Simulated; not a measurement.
# In4Li4O8, r2SCAN: a self-consistent calculation at fixed positions

Program: an electronic-structure code (development build), plane waves with its own PAW datasets. The cell is a slab in vacuum. It was generated, and needn't be a real material.

## Input

Lengths are in Å, energies in eV and positions fractional. Keys for the starting density, mixing and convergence are left out.

```yaml
crystal:
  lattice:
    - [4.352746, 0.0, 0.0]
    - [-2.175077, 5.140477, 0.0]
    - [0.0, 0.0, 20.731625]
  atoms:
    - { symbol: In, position: [0.164692, 0.292833, 0.160285] }
    - { symbol: In, position: [0.349467, 0.662875, 0.352316] }
    - { symbol: In, position: [0.851911, 0.719323, 0.121204] }
    - { symbol: In, position: [0.990994, 0.092371, 0.319383] }
    - { symbol: Li, position: [0.566515, 0.153553, 0.062471] }
    - { symbol: Li, position: [0.689665, 0.468892, 0.25815] }
    - { symbol: Li, position: [0.261986, 0.49079, 0.03176] }
    - { symbol: Li, position: [0.469238, 0.899083, 0.208211] }
    - { symbol: O, position: [0.808652, 0.569858, 0.017745] }
    - { symbol: O, position: [0.91484, 0.89729, 0.208669] }
    - { symbol: O, position: [0.671785, 0.335872, 0.173589] }
    - { symbol: O, position: [0.852366, 0.658646, 0.348239] }
    - { symbol: O, position: [0.051688, 0.132491, 0.069119] }
    - { symbol: O, position: [0.238939, 0.475741, 0.251429] }
    - { symbol: O, position: [0.326134, 0.697353, 0.110743] }
    - { symbol: O, position: [0.560284, 0.107991, 0.307796] }
kpoints:
  mp_grid: { grid: [5, 4, 1], shift: [0.5, 0.0, 0.0] }
magnetization:
  spin_polarized: false
scf:
  occupations: { method: fermi_dirac }
  lower_state_search: "off"
hamiltonian:
  pseudopotentials: { kind: paw }
  xc: r2scan
basis:
  ecutwfc: 500
```

## Result

- Free energy: -27818.0980 eV per cell, -1738.6311 eV per atom (its zero depends on the PAW datasets)
- Energy extrapolated to zero smearing: -27817.9700 eV per cell
- Valence electrons: 112
- k-points at the start of the run: 11
- Spin: not polarised

Electrons near each atom are the smooth valence density's integral over a sphere (radii in Å: In 1.40, Li 1.40, O 0.95). The spheres may overlap, only waves up to 11 Å⁻¹ are summed, and the values aren't ionic charges.

| Atom | Electrons |
|---|---|
| In 1 | 11.68 |
| In 2 | 11.37 |
| In 3 | 11.60 |
| In 4 | 11.49 |
| Li 5 | 2.66 |
| Li 6 | 3.55 |
| Li 7 | 3.14 |
| Li 8 | 3.05 |
| O 9 | 5.43 |
| O 10 | 5.70 |
| O 11 | 5.71 |
| O 12 | 5.59 |
| O 13 | 5.63 |
| O 14 | 5.65 |
| O 15 | 5.68 |
| O 16 | 5.66 |

Long-wave Fourier components of the smooth valence density, as its integral over the cell times exp(-iG·r), in electrons:

| h k l | d, Å | Re | Im |
|---|---|---|---|
| 0 0 1 | 20.732 | 24.0 | -83.5 |
| 0 0 2 | 10.366 | -26.8 | -16.2 |
| 0 0 3 | 6.910 | 9.73 | -11.1 |
| 0 0 4 | 5.183 | -20.5 | -20.2 |
| 0 1 0 | 5.141 | -8.75 | 4.63 |
| 0 1 1 | 4.989 | -5.37 | 0.48 |
| 0 1 -1 | 4.989 | -7.75 | -5.48 |
| 0 1 2 | 4.605 | -10.3 | 10.2 |
| 0 1 -2 | 4.605 | 0.20 | 1.34 |
| 0 0 5 | 4.146 | -9.89 | 21.1 |
| 0 1 3 | 4.125 | 12.3 | 10.2 |
| 0 1 -3 | 4.125 | -9.45 | 1.51 |
| 1 0 0 | 4.009 | 14.1 | -0.25 |
| 1 -1 0 | 4.008 | 14.4 | 8.23 |

This state isn't known to be the ground state.
